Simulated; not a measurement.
# Sr3Se3, r2SCAN: a self-consistent calculation at fixed positions

Program: an electronic-structure code (development build), plane waves with its own PAW datasets. The cell is a slab in vacuum. It was generated, and needn't be a real material.

## Input

Lengths are in Å, energies in eV and positions fractional. Keys for the starting density, mixing and convergence are left out.

```yaml
crystal:
  lattice:
    - [4.493292, 0.0, 0.0]
    - [2.236909, -3.938901, 0.0]
    - [0.0, 0.0, 18.463747]
  atoms:
    - { symbol: Sr, position: [0.283086, 0.261785, 0.152453] }
    - { symbol: Sr, position: [0.565513, 0.610973, 0.349873] }
    - { symbol: Sr, position: [0.905109, 0.90438, 0.551099] }
    - { symbol: Se, position: [0.603509, 0.619087, 0.046058] }
    - { symbol: Se, position: [0.925868, 0.851362, 0.24894] }
    - { symbol: Se, position: [0.274087, 0.220617, 0.445431] }
kpoints:
  mp_grid: { grid: [5, 5, 1], shift: [0.5, 0.0, 0.0] }
magnetization:
  spin_polarized: false
scf:
  occupations: { method: fermi_dirac, width: 0.0419 }
  lower_state_search: "off"
hamiltonian:
  pseudopotentials: { kind: paw }
  xc: r2scan
basis:
  ecutwfc: 500
```

## Result

- Free energy: -27109.0562 eV per cell, -4518.1760 eV per atom (its zero depends on the PAW datasets)
- Energy extrapolated to zero smearing: -27109.0402 eV per cell
- Valence electrons: 78
- k-points at the start of the run: 13
- Spin: not polarised

Electrons near each atom are the smooth valence density's integral over a sphere (radii in Å: Sr 1.40, Se 1.40). The spheres may overlap, only waves up to 11 Å⁻¹ are summed, and the values aren't ionic charges.

| Atom | Electrons |
|---|---|
| Sr 1 | 7.98 |
| Sr 2 | 8.00 |
| Sr 3 | 7.92 |
| Se 4 | 14.76 |
| Se 5 | 15.11 |
| Se 6 | 15.08 |

Long-wave Fourier components of the smooth valence density, as its integral over the cell times exp(-iG·r), in electrons:

| h k l | d, Å | Re | Im |
|---|---|---|---|
| 0 0 1 | 18.464 | -8.79 | -38.4 |
| 0 0 2 | 9.232 | 10.8 | -3.93 |
| 0 0 3 | 6.155 | -3.02 | -7.05 |
| 0 0 4 | 4.616 | 13.0 | -4.76 |
| 0 1 0 | 3.939 | 0.48 | 7.58 |
| 1 0 0 | 3.907 | -2.47 | 0.65 |
| 1 1 0 | 3.899 | -9.32 | 1.45 |
| 0 1 1 | 3.852 | -7.35 | 11.1 |
| 0 1 -1 | 3.852 | -18.8 | 11.4 |
| 1 0 1 | 3.822 | -9.86 | 10.3 |
| 1 0 -1 | 3.822 | -9.61 | 12.2 |
| 1 1 1 | 3.815 | 11.3 | -7.78 |
| 1 1 -1 | 3.815 | 2.99 | -17.0 |
| 0 0 5 | 3.693 | 4.07 | -19.6 |

This state isn't known to be the ground state.
